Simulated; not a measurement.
# KClH2, r2SCAN: a self-consistent calculation at fixed positions

Program: an electronic-structure code (development build), plane waves with its own PAW datasets. The system is an isolated atom, molecule or cluster in a periodic box.

## Input

Lengths are in Å, energies in eV and positions fractional. Keys for the starting density, mixing and convergence are left out.

```yaml
crystal:
  lattice:
    - [12.396388, 0.0, 0.0]
    - [0.0, 9.532662, 0.0]
    - [0.0, 0.0, 11.714282]
  atoms:
    - { symbol: K, position: [0.456328326, 0.487327944, 0.467584303], spin: 2.0 }
    - { symbol: Cl, position: [0.680581561, 0.464952129, 0.376424917] }
    - { symbol: H, position: [0.417062238, 0.416810409, 0.652479079] }
    - { symbol: H, position: [0.319418439, 0.583189591, 0.347520921] }
kpoints:
  mp_grid: { grid: [1, 1, 1], shift: [0.0, 0.0, 0.0] }
magnetization:
  spin_polarized: true
scf:
  occupations: { method: fermi_dirac }
hamiltonian:
  pseudopotentials: { kind: paw }
  xc: r2scan
basis:
  ecutwfc: 500
```

## Result

- Free energy: -2655.3659 eV per cell, -663.8415 eV per atom (its zero depends on the PAW datasets)
- Energy extrapolated to zero smearing: -2655.3092 eV per cell
- Valence electrons: 18
- k-points at the start of the run: 1
- Spin: collinear
- Total spin moment of the cell: about 1.9 μB

Electrons near each atom are the smooth valence density's integral over a sphere (radii in Å: K 1.40, Cl 1.28, H 0.66). The spheres may overlap, only waves up to 11 Å⁻¹ are summed, and the values aren't ionic charges. The spin moments are the program's own, from other spheres that don't overlap.

| Atom | Electrons | Spin moment, μB |
|---|---|---|
| K 1 | 7.82 | 0.03 |
| Cl 2 | 6.12 | 0.13 |
| H 3 | 0.48 | 0.68 |
| H 4 | 0.48 | 0.71 |

Long-wave Fourier components of the smooth valence density, as its integral over the cell times exp(-iG·r), in electrons:

| h k l | d, Å | Re | Im |
|---|---|---|---|
| 1 0 0 | 12.396 | -12.1 | 3.02 |
| 0 0 1 | 11.714 | -14.1 | -6.67 |
| 0 1 0 | 9.533 | -16.4 | -2.17 |
| 1 0 1 | 8.514 | 13.7 | 1.59 |
| 1 0 -1 | 8.514 | 6.48 | -4.86 |
| 1 1 0 | 7.557 | 12.5 | -1.29 |
| 1 -1 0 | 7.557 | 9.81 | -4.14 |
| 0 1 1 | 7.394 | 12.6 | 7.72 |
| 0 1 -1 | 7.394 | 13.4 | -4.44 |
| 1 1 1 | 6.350 | -13.5 | -4.04 |
| 1 1 -1 | 6.350 | -7.02 | 4.70 |
| 1 -1 1 | 6.350 | -11.9 | 0.90 |
| 1 -1 -1 | 6.350 | -5.24 | 4.16 |
| 2 0 0 | 6.198 | 2.08 | 0.39 |

This state isn't known to be the ground state.
